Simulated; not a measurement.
# ThTe, r2SCAN0: a self-consistent calculation at fixed positions

Program: an electronic-structure code (development build), plane waves with its own PAW datasets. The cell is a known structure type with other elements put in, at an estimated volume. It was generated, and needn't be a real material.

## Input

Lengths are in Å, energies in eV and positions fractional. Keys for the starting density, mixing and convergence are left out.

```yaml
crystal:
  lattice:
    - [0.0, 3.254985, 3.254985]
    - [3.254985, 0.0, 3.254985]
    - [3.254985, 3.254985, 0.0]
  atoms:
    - { symbol: Th, position: [0.0, 0.0, 0.0] }
    - { symbol: Te, position: [0.5, 0.5, 0.5] }
kpoints:
  mp_grid: { grid: [3, 3, 3], shift: [0, 0, 0] }
magnetization:
  spin_polarized: false
scf:
  occupations: { method: fermi_dirac, width: 0.0314 }
hamiltonian:
  pseudopotentials: { kind: paw }
  xc: r2scan0
basis:
  ecutwfc: 500
```

## Result

The hybrid ran on the mesh above. Its free energy and density were then corrected to a 5×5×5 mesh, by adding the change that an r2SCAN run showed between the two meshes.

- Free energy: -20238.1654 eV per cell, -10119.0827 eV per atom (its zero depends on the PAW datasets)
- Valence electrons: 28
- k-points at the start of the run: 4
- Spin: not polarised

Electrons near each atom are the smooth valence density's integral over a sphere (radii in Å: Th 1.40, Te 1.40). The spheres may overlap, only waves up to 11 Å⁻¹ are summed, and the values aren't ionic charges.

| Atom | Electrons |
|---|---|
| Th 1 | 8.37 |
| Te 2 | 14.27 |

Long-wave Fourier components of the smooth valence density, as the integral over the cell of the density times exp(-iG·r), in electrons:

| h k l | d, Å | Re | Im |
|---|---|---|---|
| 0 0 1 | 3.759 | -5.72 | 0.00 |
| 0 1 0 | 3.759 | -5.72 | 0.00 |
| 1 0 0 | 3.759 | -5.72 | 0.00 |
| 1 1 1 | 3.759 | -5.72 | 0.00 |
| 0 1 1 | 3.255 | 14.3 | 0.00 |
| 1 0 1 | 3.255 | 14.3 | 0.00 |
| 1 1 0 | 3.255 | 14.3 | 0.00 |
| 0 1 -1 | 2.302 | 9.01 | 0.00 |
| 1 0 -1 | 2.302 | 9.01 | 0.00 |
| 1 1 2 | 2.302 | 9.01 | 0.00 |
| 1 2 1 | 2.302 | 9.01 | 0.00 |
| 1 -1 0 | 2.302 | 9.01 | 0.00 |
| 2 1 1 | 2.302 | 9.01 | 0.00 |
| 0 1 2 | 1.963 | -4.81 | 0.00 |

This state isn't known to be the ground state.
